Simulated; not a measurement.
# Nd2Sb4Cu2, PBE: a self-consistent calculation at fixed positions

Program: an electronic-structure code (development build), plane waves with its own PAW datasets. The cell is strained, with displaced atoms. It was generated, and needn't be a real material.

## Input

Lengths are in Å, energies in eV and positions fractional. Keys for the starting density, mixing and convergence are left out.

```yaml
crystal:
  lattice:
    - [4.320325, 0.039859, -0.004806]
    - [0.039859, 4.380031, -0.017191]
    - [-0.011279, -0.040346, 10.074531]
  atoms:
    - { symbol: Nd, position: [0.245436, 0.2464, 0.24847] }
    - { symbol: Nd, position: [0.744407, 0.739099, 0.74464] }
    - { symbol: Sb, position: [0.244474, 0.254201, 0.656941] }
    - { symbol: Sb, position: [0.734474, 0.739853, 0.346592] }
    - { symbol: Sb, position: [0.754684, 0.256526, 0.500175] }
    - { symbol: Sb, position: [0.254854, 0.756679, 0.496911] }
    - { symbol: Cu, position: [0.741474, 0.256709, 0.000637] }
    - { symbol: Cu, position: [0.248645, 0.750844, 0.998787] }
kpoints:
  mp_grid: { grid: [4, 4, 2], shift: [0.5, 0.5, 0.5] }
magnetization:
  spin_polarized: false
scf:
  occupations: { method: fermi_dirac, width: 0.0913 }
  lower_state_search: "off"
hamiltonian:
  pseudopotentials: { kind: paw }
  xc: pbe
basis:
  ecutwfc: 420
```

## Result

- Free energy: -53841.0883 eV per cell, -6730.1360 eV per atom (its zero depends on the PAW datasets)
- Energy extrapolated to zero smearing: -53840.5498 eV per cell
- Valence electrons: 126
- k-points at the start of the run: 16
- Spin: not polarised

Electrons near each atom are the smooth valence density's integral over a sphere (radii in Å: Nd 1.40, Sb 1.40, Cu 1.40). The spheres may overlap, only waves up to 11 Å⁻¹ are summed, and the values aren't ionic charges.

| Atom | Electrons |
|---|---|
| Nd 1 | 11.58 |
| Nd 2 | 11.59 |
| Sb 3 | 13.47 |
| Sb 4 | 13.52 |
| Sb 5 | 13.59 |
| Sb 6 | 13.60 |
| Cu 7 | 18.11 |
| Cu 8 | 18.11 |

Long-wave Fourier components of the smooth valence density, as its integral over the cell times exp(-iG·r), in electrons:

| h k l | d, Å | Re | Im |
|---|---|---|---|
| 0 0 1 | 10.074 | -7.46 | -0.02 |
| 0 0 2 | 5.037 | 28.9 | -0.14 |
| 0 1 0 | 4.379 | -2.08 | -0.03 |
| 1 0 0 | 4.320 | -1.54 | -0.08 |
| 0 1 -1 | 4.028 | -0.46 | -0.06 |
| 0 1 1 | 4.005 | 0.43 | -1.04 |
| 1 0 -1 | 3.973 | -0.71 | -1.21 |
| 1 0 1 | 3.967 | 0.09 | 0.07 |
| 0 0 3 | 3.358 | 30.9 | -0.98 |
| 0 1 -2 | 3.318 | 18.1 | 0.71 |
| 0 1 2 | 3.292 | -17.7 | 0.18 |
| 1 0 -2 | 3.283 | 15.8 | 1.57 |
| 1 0 2 | 3.276 | -16.7 | -0.73 |
| 1 1 0 | 3.104 | 16.0 | -3.70 |

This state isn't known to be the ground state.
